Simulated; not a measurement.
# Ag2AsKO4, r2SCAN: a self-consistent calculation at fixed positions

Program: an electronic-structure code (development build), plane waves with its own PAW datasets. The cell is disordered. It was generated, and needn't be a real material.

## Input

Lengths are in Å, energies in eV and positions fractional. Keys for the starting density, mixing and convergence are left out.

```yaml
crystal:
  lattice:
    - [5.159809, -0.565601, 1.222085]
    - [0.4659, 4.842406, 1.259336]
    - [0.521353, 0.085419, 5.731343]
  atoms:
    - { symbol: Ag, position: [0.681768, 0.089429, 0.053332] }
    - { symbol: Ag, position: [0.019224, 0.555335, 0.236737] }
    - { symbol: As, position: [0.125622, 0.002947, 0.38954] }
    - { symbol: K, position: [0.538157, 0.761298, 0.675349] }
    - { symbol: O, position: [0.490079, 0.491564, 0.184244] }
    - { symbol: O, position: [0.149622, 0.027385, 0.984883] }
    - { symbol: O, position: [0.085249, 0.433067, 0.770346] }
    - { symbol: O, position: [0.986073, 0.795918, 0.823557] }
kpoints:
  mp_grid: { grid: [4, 4, 4], shift: [0.0, 0.0, 0.0] }
magnetization:
  spin_polarized: false
scf:
  occupations: { method: tetrahedron }
  lower_state_search: "off"
hamiltonian:
  pseudopotentials: { kind: paw }
  xc: r2scan
basis:
  ecutwfc: 500
```

## Result

- Free energy: -23875.6854 eV per cell, -2984.4607 eV per atom (its zero depends on the PAW datasets)
- Valence electrons: 86
- k-points at the start of the run: 36
- Spin: not polarised

Electrons near each atom are the smooth valence density's integral over a sphere (radii in Å: Ag 1.40, As 1.40, K 1.40, O 0.95). The spheres may overlap, only waves up to 11 Å⁻¹ are summed, and the values aren't ionic charges.

| Atom | Electrons |
|---|---|
| Ag 1 | 17.77 |
| Ag 2 | 17.82 |
| As 3 | 13.59 |
| K 4 | 7.88 |
| O 5 | 5.35 |
| O 6 | 5.38 |
| O 7 | 5.27 |
| O 8 | 5.36 |

Long-wave Fourier components of the smooth valence density, as its integral over the cell times exp(-iG·r), in electrons:

| h k l | d, Å | Re | Im |
|---|---|---|---|
| 0 0 1 | 5.258 | 14.6 | -17.7 |
| 1 0 0 | 5.057 | 19.1 | -1.65 |
| 0 1 0 | 4.830 | 7.76 | 5.28 |
| 1 0 1 | 4.401 | -6.36 | 4.59 |
| 0 1 1 | 4.167 | -1.16 | -4.23 |
| 1 1 1 | 3.611 | 6.59 | 17.6 |
| 1 -1 0 | 3.573 | -9.17 | -1.15 |
| 1 1 0 | 3.418 | -1.65 | 8.14 |
| 1 0 -1 | 3.180 | -2.66 | 20.4 |
| 0 1 -1 | 3.155 | 9.02 | -11.6 |
| 1 -1 1 | 2.984 | -20.4 | 12.0 |
| 1 -1 -1 | 2.928 | -2.51 | -2.12 |
| 1 0 2 | 2.706 | 2.27 | 25.1 |
| 1 1 2 | 2.671 | 24.5 | 3.60 |

This state isn't known to be the ground state.
